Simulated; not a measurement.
# Ru4In2Si4, r2SCAN: a self-consistent calculation at fixed positions

Program: an electronic-structure code (development build), plane waves with its own PAW datasets. The cell is a known structure type with other elements put in, at an estimated volume. It was generated, and needn't be a real material.

## Input

Lengths are in Å, energies in eV and positions fractional. Keys for the starting density, mixing and convergence are left out.

```yaml
crystal:
  lattice:
    - [6.554847, 0.0, 0.0]
    - [0.0, 6.554847, 0.0]
    - [0.0, 0.0, 3.786414]
  atoms:
    - { symbol: Ru, position: [0.17864, 0.67864, 0.5] }
    - { symbol: Ru, position: [0.32136, 0.17864, 0.5] }
    - { symbol: Ru, position: [0.82136, 0.32136, 0.5] }
    - { symbol: Ru, position: [0.67864, 0.82136, 0.5] }
    - { symbol: In, position: [0.0, 0.0, 0.0] }
    - { symbol: In, position: [0.5, 0.5, 0.0] }
    - { symbol: Si, position: [0.37987, 0.87987, 0.0] }
    - { symbol: Si, position: [0.12013, 0.37987, 0.0] }
    - { symbol: Si, position: [0.62013, 0.12013, 0.0] }
    - { symbol: Si, position: [0.87987, 0.62013, 0.0] }
kpoints:
  mp_grid: { grid: [3, 3, 5], shift: [0.0, 0.0, 0.0] }
magnetization:
  spin_polarized: false
scf:
  occupations: { method: fermi_dirac, width: 0.072 }
  lower_state_search: "off"
hamiltonian:
  pseudopotentials: { kind: paw }
  xc: r2scan
basis:
  ecutwfc: 500
```

## Result

- Free energy: -37339.3892 eV per cell, -3733.9389 eV per atom (its zero depends on the PAW datasets)
- Energy extrapolated to zero smearing: -37339.3242 eV per cell
- Valence electrons: 106
- k-points at the start of the run: 9
- Spin: not polarised

Electrons near each atom are the smooth valence density's integral over a sphere (radii in Å: Ru 1.40, In 1.40, Si 1.40). The spheres may overlap, only waves up to 11 Å⁻¹ are summed, and the values aren't ionic charges.

| Atom | Electrons |
|---|---|
| Ru 1 | 15.02 |
| Ru 2 | 15.02 |
| Ru 3 | 15.02 |
| Ru 4 | 15.02 |
| In 5 | 11.61 |
| In 6 | 11.61 |
| Si 7 | 3.62 |
| Si 8 | 3.62 |
| Si 9 | 3.62 |
| Si 10 | 3.62 |

Long-wave Fourier components of the smooth valence density, as its integral over the cell times exp(-iG·r), in electrons:

| h k l | d, Å | Re | Im |
|---|---|---|---|
| 1 1 0 | 4.635 | 5.48 | 0.00 |
| 1 -1 0 | 4.635 | 5.48 | 0.00 |
| 0 0 1 | 3.786 | -21.3 | 0.00 |
| 0 2 0 | 3.277 | -9.58 | 0.00 |
| 2 0 0 | 3.277 | -9.58 | 0.00 |
| 1 1 1 | 2.932 | 19.7 | 0.00 |
| 1 1 -1 | 2.932 | 19.7 | 0.00 |
| 1 -1 1 | 2.932 | 19.7 | 0.00 |
| 1 -1 -1 | 2.932 | 19.7 | 0.00 |
| 1 2 0 | 2.931 | -24.1 | 0.00 |
| 1 -2 0 | 2.931 | 24.1 | 0.00 |
| 2 1 0 | 2.931 | 24.1 | 0.00 |
| 2 -1 0 | 2.931 | -24.1 | 0.00 |
| 0 2 1 | 2.478 | 32.3 | 0.00 |

This state isn't known to be the ground state.
